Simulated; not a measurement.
# Ba4Sb4Cd2, r2SCAN: a self-consistent calculation at fixed positions

Program: an electronic-structure code (development build), plane waves with its own PAW datasets. The cell is a known structure type with other elements put in, then strained and with its atoms displaced. It was generated, and needn't be a real material.

## Input

Lengths are in Å, energies in eV and positions fractional. Keys for the starting density, mixing and convergence are left out.

```yaml
crystal:
  lattice:
    - [-0.166846, -0.004137, 7.116378]
    - [7.06784, -3.683325, 3.39092]
    - [7.291013, 3.794014, -3.729734]
  atoms:
    - { symbol: Ba, position: [0.292747, 0.064713, 0.661225] }
    - { symbol: Ba, position: [0.711316, 0.929557, 0.349633] }
    - { symbol: Ba, position: [0.208872, 0.659908, 0.072175] }
    - { symbol: Ba, position: [0.790587, 0.346809, 0.93348] }
    - { symbol: Sb, position: [0.302212, 0.808609, 0.412567] }
    - { symbol: Sb, position: [0.692275, 0.187711, 0.592251] }
    - { symbol: Sb, position: [0.213391, 0.4022, 0.824316] }
    - { symbol: Sb, position: [0.785175, 0.602078, 0.173814] }
    - { symbol: Cd, position: [0.25269, 0.494466, 0.500509] }
    - { symbol: Cd, position: [0.757465, 0.502115, 0.501851] }
kpoints:
  mp_grid: { grid: [4, 3, 3], shift: [0.0, 0.5, 0.5] }
magnetization:
  spin_polarized: false
scf:
  occupations: { method: fermi_dirac }
  lower_state_search: "off"
hamiltonian:
  pseudopotentials: { kind: paw }
  xc: r2scan
basis:
  ecutwfc: 500
```

## Result

- Free energy: -66401.1772 eV per cell, -6640.1177 eV per atom (its zero depends on the PAW datasets)
- Energy extrapolated to zero smearing: -66401.1738 eV per cell
- Valence electrons: 140
- k-points at the start of the run: 19
- Spin: not polarised

Electrons near each atom are the smooth valence density's integral over a sphere (radii in Å: Ba 1.40, Sb 1.40, Cd 1.40). The spheres may overlap, only waves up to 11 Å⁻¹ are summed, and the values aren't ionic charges.

| Atom | Electrons |
|---|---|
| Ba 1 | 7.33 |
| Ba 2 | 7.33 |
| Ba 3 | 7.34 |
| Ba 4 | 7.33 |
| Sb 5 | 13.22 |
| Sb 6 | 13.22 |
| Sb 7 | 13.20 |
| Sb 8 | 13.20 |
| Cd 9 | 18.87 |
| Cd 10 | 18.84 |

Long-wave Fourier components of the smooth valence density, as its integral over the cell times exp(-iG·r), in electrons:

| h k l | d, Å | Re | Im |
|---|---|---|---|
| 0 1 1 | 7.173 | 41.1 | 0.21 |
| 0 0 1 | 6.669 | -41.5 | 0.73 |
| 0 1 0 | 6.586 | -42.7 | 0.45 |
| 1 0 -1 | 6.493 | -0.13 | 0.69 |
| 1 1 0 | 6.255 | -1.04 | 0.54 |
| 1 1 -1 | 5.153 | 0.28 | -0.56 |
| 1 0 0 | 5.149 | -2.37 | -0.08 |
| 1 0 -2 | 4.276 | -22.7 | 0.05 |
| 1 -1 -1 | 4.231 | 21.0 | 0.23 |
| 1 1 1 | 4.137 | -21.2 | -0.95 |
| 1 2 0 | 4.099 | 24.2 | 0.50 |
| 1 -1 -2 | 4.057 | 1.74 | -0.50 |
| 0 1 2 | 4.056 | -30.0 | 0.59 |
| 0 2 1 | 4.000 | -30.0 | 0.51 |

This state isn't known to be the ground state.
